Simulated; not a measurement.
# F6K2Ir, PBE: a self-consistent calculation at fixed positions

Program: an electronic-structure code (development build), plane waves with its own PAW datasets. The cell is strained, with displaced atoms. It was generated, and needn't be a real material.

## Input

Lengths are in Å, energies in eV and positions fractional. Keys for the starting density, mixing and convergence are left out.

```yaml
crystal:
  lattice:
    - [5.756122, -0.045232, 0.001001]
    - [-2.917233, 4.983219, -0.016725]
    - [0.000804, -0.01505, 4.606115]
  atoms:
    - { symbol: F, position: [0.17105, 0.819798, 0.210568] }
    - { symbol: F, position: [0.162663, 0.328756, 0.232411] }
    - { symbol: F, position: [0.655375, 0.824051, 0.226975] }
    - { symbol: F, position: [0.824736, 0.14964, 0.761948] }
    - { symbol: F, position: [0.317292, 0.158989, 0.799015] }
    - { symbol: F, position: [0.845637, 0.685179, 0.762521] }
    - { symbol: K, position: [0.322822, 0.657432, 0.706189] }
    - { symbol: K, position: [0.672556, 0.334086, 0.29111] }
    - { symbol: Ir, position: [0.005844, 0.999054, 0.006724] }
kpoints:
  mp_grid: { grid: [4, 4, 4], shift: [0.5, 0.0, 0.0] }
magnetization:
  spin_polarized: false
scf:
  occupations: { method: fermi_dirac }
  lower_state_search: "off"
hamiltonian:
  pseudopotentials: { kind: paw }
  xc: pbe
basis:
  ecutwfc: 420
```

## Result

- Free energy: -19863.7299 eV per cell, -2207.0811 eV per atom (its zero depends on the PAW datasets)
- Energy extrapolated to zero smearing: -19863.6080 eV per cell
- Valence electrons: 77
- k-points at the start of the run: 32
- Spin: not polarised

Electrons near each atom are the smooth valence density's integral over a sphere (radii in Å: F 0.96, K 1.40, Ir 1.40). The spheres may overlap, only waves up to 11 Å⁻¹ are summed, and the values aren't ionic charges.

| Atom | Electrons |
|---|---|
| F 1 | 6.71 |
| F 2 | 6.73 |
| F 3 | 6.69 |
| F 4 | 6.69 |
| F 5 | 6.79 |
| F 6 | 6.73 |
| K 7 | 7.84 |
| K 8 | 7.82 |
| Ir 9 | 16.67 |

Long-wave Fourier components of the smooth valence density, as the integral over the cell of the density times exp(-iG·r), in electrons:

| h k l | d, Å | Re | Im |
|---|---|---|---|
| 1 -1 0 | 5.013 | 12.8 | 0.49 |
| 0 1 0 | 4.960 | 13.4 | 1.15 |
| 1 0 0 | 4.945 | 13.8 | -1.18 |
| 0 0 1 | 4.606 | 15.5 | -0.65 |
| 1 -1 1 | 3.398 | 13.6 | -1.16 |
| 0 1 -1 | 3.386 | 13.9 | -1.09 |
| 1 -1 -1 | 3.386 | 12.5 | -2.63 |
| 1 0 -1 | 3.375 | 12.7 | -3.09 |
| 1 0 1 | 3.365 | 11.8 | -1.37 |
| 0 1 1 | 3.364 | 13.9 | 1.26 |
| 1 -2 0 | 2.887 | 8.60 | 0.20 |
| 2 -1 0 | 2.878 | 8.44 | -1.34 |
| 1 1 0 | 2.848 | 8.33 | 0.53 |
| 2 -2 0 | 2.506 | -9.21 | -0.32 |

This state isn't known to be the ground state.
